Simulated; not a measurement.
# Hg4Sr4, a composed functional: a self-consistent calculation at fixed positions

Program: an electronic-structure code (development build), plane waves with its own PAW datasets. The cell is disordered. It was generated, and needn't be a real material.

## Input

Lengths are in Å, energies in eV and positions fractional. Keys for the starting density, mixing and convergence are left out.

```yaml
crystal:
  lattice:
    - [5.806026, -0.041417, 0.170259]
    - [0.070646, 7.147454, 0.513212]
    - [0.402583, -0.701233, 6.315817]
  atoms:
    - { symbol: Hg, position: [0.363825, 0.0569, 0.323178] }
    - { symbol: Hg, position: [0.901993, 0.173401, 0.49423] }
    - { symbol: Hg, position: [0.826086, 0.406368, 0.874594] }
    - { symbol: Hg, position: [0.689658, 0.770501, 0.441241] }
    - { symbol: Sr, position: [0.388046, 0.635054, 0.074655] }
    - { symbol: Sr, position: [0.286899, 0.466093, 0.573663] }
    - { symbol: Sr, position: [0.473373, 0.058697, 0.797106] }
    - { symbol: Sr, position: [0.943872, 0.965223, 0.052281] }
kpoints:
  mp_grid: { grid: [3, 3, 3], shift: [0.0, 0.5, 0.0] }
magnetization:
  spin_polarized: false
scf:
  occupations: { method: fermi_dirac }
  lower_state_search: "off"
hamiltonian:
  pseudopotentials: { kind: paw }
  xc: { exchange: r2scan, correlation: pbesol }
basis:
  ecutwfc: 500
```

## Result

- Free energy: -69615.3261 eV per cell, -8701.9158 eV per atom (its zero depends on the PAW datasets)
- Energy extrapolated to zero smearing: -69615.2308 eV per cell
- Valence electrons: 120
- k-points at the start of the run: 14
- Spin: not polarised

Electrons near each atom are the smooth valence density's integral over a sphere (radii in Å: Hg 1.40, Sr 1.40). The spheres may overlap, only waves up to 11 Å⁻¹ are summed, and the values aren't ionic charges.

| Atom | Electrons |
|---|---|
| Hg 1 | 18.68 |
| Hg 2 | 18.66 |
| Hg 3 | 18.61 |
| Hg 4 | 18.63 |
| Sr 5 | 8.07 |
| Sr 6 | 8.05 |
| Sr 7 | 8.12 |
| Sr 8 | 8.08 |

Long-wave Fourier components of the smooth valence density, as its integral over the cell times exp(-iG·r), in electrons:

| h k l | d, Å | Re | Im |
|---|---|---|---|
| 0 1 0 | 7.161 | 15.0 | -11.4 |
| 0 0 1 | 6.335 | -20.0 | -5.43 |
| 1 0 0 | 5.783 | -3.61 | 17.7 |
| 0 1 -1 | 4.839 | -28.5 | 23.8 |
| 0 1 1 | 4.656 | -3.56 | -19.4 |
| 1 1 0 | 4.518 | -7.95 | -24.6 |
| 1 0 1 | 4.485 | -9.28 | 5.67 |
| 1 -1 0 | 4.481 | -4.01 | 10.8 |
| 1 0 -1 | 4.085 | 15.0 | -13.3 |
| 1 -1 1 | 3.837 | -16.1 | -34.7 |
| 1 1 1 | 3.765 | 14.2 | 8.21 |
| 1 1 -1 | 3.597 | 15.0 | -7.53 |
| 0 2 0 | 3.580 | 7.49 | -8.78 |
| 1 -1 -1 | 3.502 | -13.4 | -5.06 |

This state isn't known to be the ground state.
